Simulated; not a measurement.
# Sb2Au2Na4, r2SCAN: a self-consistent calculation at fixed positions

Program: an electronic-structure code (development build), plane waves with its own PAW datasets. The cell is disordered. It was generated, and needn't be a real material.

## Input

Lengths are in Å, energies in eV and positions fractional. Keys for the starting density, mixing and convergence are left out.

```yaml
crystal:
  lattice:
    - [5.37251, 1.071331, -0.904992]
    - [-0.537664, 6.534693, 0.340381]
    - [0.096615, -0.121105, 6.305298]
  atoms:
    - { symbol: Sb, position: [0.463051, 0.698397, 0.903453] }
    - { symbol: Sb, position: [0.228954, 0.918794, 0.504741] }
    - { symbol: Au, position: [0.285722, 0.165376, 0.917816] }
    - { symbol: Au, position: [0.905193, 0.580985, 0.677936] }
    - { symbol: Na, position: [0.432632, 0.484648, 0.39599] }
    - { symbol: Na, position: [0.699511, 0.959881, 0.258713] }
    - { symbol: Na, position: [0.774595, 0.04368, 0.76496] }
    - { symbol: Na, position: [0.897946, 0.403619, 0.139004] }
kpoints:
  mp_grid: { grid: [4, 3, 3], shift: [0.5, 0.5, 0.0] }
magnetization:
  spin_polarized: false
scf:
  occupations: { method: fermi_dirac }
  lower_state_search: "off"
hamiltonian:
  pseudopotentials: { kind: paw }
  xc: r2scan
basis:
  ecutwfc: 500
```

## Result

- Free energy: -45280.6257 eV per cell, -5660.0782 eV per atom (its zero depends on the PAW datasets)
- Energy extrapolated to zero smearing: -45280.5795 eV per cell
- Valence electrons: 104
- k-points at the start of the run: 18
- Spin: not polarised

Electrons near each atom are the smooth valence density's integral over a sphere (radii in Å: Sb 1.40, Au 1.40, Na 1.40). The spheres may overlap, only waves up to 11 Å⁻¹ are summed, and the values aren't ionic charges.

| Atom | Electrons |
|---|---|
| Sb 1 | 13.00 |
| Sb 2 | 13.03 |
| Au 3 | 17.73 |
| Au 4 | 17.70 |
| Na 5 | 8.21 |
| Na 6 | 8.28 |
| Na 7 | 8.26 |
| Na 8 | 8.23 |

Long-wave Fourier components of the smooth valence density, as the integral over the cell of the density times exp(-iG·r), in electrons:

| h k l | d, Å | Re | Im |
|---|---|---|---|
| 0 1 0 | 6.522 | 2.00 | 6.94 |
| 0 0 1 | 6.227 | 4.06 | 20.2 |
| 1 0 0 | 5.455 | -2.76 | -5.26 |
| 0 1 1 | 4.616 | -4.70 | -14.8 |
| 1 0 -1 | 4.463 | -12.3 | -8.20 |
| 1 1 0 | 4.432 | -13.5 | -15.1 |
| 0 1 -1 | 4.399 | 7.92 | -13.0 |
| 1 -1 0 | 3.974 | -0.61 | -5.32 |
| 1 0 1 | 3.818 | -6.13 | 4.59 |
| 1 1 -1 | 3.783 | -18.2 | 1.97 |
| 1 -1 -1 | 3.591 | -5.39 | 12.4 |
| 1 1 1 | 3.460 | -8.08 | -18.7 |
| 0 2 0 | 3.261 | 18.9 | -11.9 |
| 1 -1 1 | 3.152 | 15.0 | 12.8 |

This state isn't known to be the ground state.
